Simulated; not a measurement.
# Cr4P4Tl3Dy3, r2SCAN: a self-consistent calculation at fixed positions

Program: an electronic-structure code (development build), plane waves with its own PAW datasets. The cell is a stack of two films. It was generated, and needn't be a real material.

## Input

Lengths are in Å, energies in eV and positions fractional. Keys for the starting density, mixing and convergence are left out.

```yaml
crystal:
  lattice:
    - [3.500708, 0.006963, -0.02135]
    - [0.00981, 4.883821, -0.020256]
    - [-0.1015, -0.068352, 16.722479]
  atoms:
    - { symbol: Cr, position: [0.975806, 0.869942, 0.341732] }
    - { symbol: Cr, position: [0.474797, 0.575347, 0.334735] }
    - { symbol: Cr, position: [0.472946, 0.354496, 0.132137] }
    - { symbol: Cr, position: [0.888441, 0.035544, 0.149929] }
    - { symbol: P, position: [0.058238, 0.394089, 0.036887] }
    - { symbol: P, position: [0.483191, 0.149372, 0.24095] }
    - { symbol: P, position: [0.505975, 0.910348, 0.062287] }
    - { symbol: P, position: [0.953111, 0.615468, 0.235157] }
    - { symbol: Tl, position: [0.572349, 0.055207, 0.542364] }
    - { symbol: Tl, position: [0.460851, 0.021817, 0.735715] }
    - { symbol: Tl, position: [0.550966, 0.042389, 0.921234] }
    - { symbol: Dy, position: [0.030839, 0.493743, 0.463907] }
    - { symbol: Dy, position: [0.076351, 0.501831, 0.638447] }
    - { symbol: Dy, position: [0.035539, 0.556341, 0.823246] }
kpoints:
  mp_grid: { grid: [5, 4, 1], shift: [0.5, 0.0, 0.0] }
magnetization:
  spin_polarized: false
scf:
  occupations: { method: fermi_dirac, width: 0.0189 }
  lower_state_search: standard
hamiltonian:
  pseudopotentials: { kind: paw }
  xc: r2scan
total_charge: 1
basis:
  ecutwfc: 500
```

## Result

- Free energy: -82791.0134 eV per cell, -5913.6438 eV per atom (its zero depends on the PAW datasets)
- Energy extrapolated to zero smearing: -82790.9783 eV per cell
- Valence electrons: 174
- k-points at the start of the run: 11
- Spin: not polarised

Electrons near each atom are the smooth valence density's integral over a sphere (radii in Å: Cr 1.40, P 1.39, Tl 1.40, Dy 1.40). The spheres may overlap, only waves up to 11 Å⁻¹ are summed, and the values aren't ionic charges.

| Atom | Electrons |
|---|---|
| Cr 1 | 13.68 |
| Cr 2 | 13.76 |
| Cr 3 | 14.21 |
| Cr 4 | 14.25 |
| P 5 | 4.47 |
| P 6 | 5.00 |
| P 7 | 4.81 |
| P 8 | 4.79 |
| Tl 9 | 11.38 |
| Tl 10 | 11.40 |
| Tl 11 | 11.38 |
| Dy 12 | 17.99 |
| Dy 13 | 17.87 |
| Dy 14 | 17.80 |

Long-wave Fourier components of the smooth valence density, as its integral over the cell times exp(-iG·r), in electrons:

| h k l | d, Å | Re | Im |
|---|---|---|---|
| 0 0 1 | 16.721 | -12.5 | -7.23 |
| 0 0 2 | 8.361 | -11.2 | -2.12 |
| 0 0 3 | 5.574 | -13.3 | -9.56 |
| 0 1 0 | 4.884 | -17.3 | -0.91 |
| 0 1 -1 | 4.698 | 19.8 | -4.41 |
| 0 1 1 | 4.678 | 21.4 | -18.6 |
| 0 1 -2 | 4.232 | 26.5 | -3.31 |
| 0 1 2 | 4.202 | -26.7 | -18.5 |
| 0 0 4 | 4.180 | -25.6 | -6.86 |
| 0 1 -3 | 3.688 | 1.88 | 9.20 |
| 0 1 3 | 3.658 | 1.68 | 26.7 |
| 1 0 0 | 3.501 | 14.1 | -3.44 |
| 1 0 -1 | 3.435 | -27.7 | -0.62 |
| 1 0 1 | 3.418 | -5.45 | 13.4 |

This state isn't known to be the ground state.
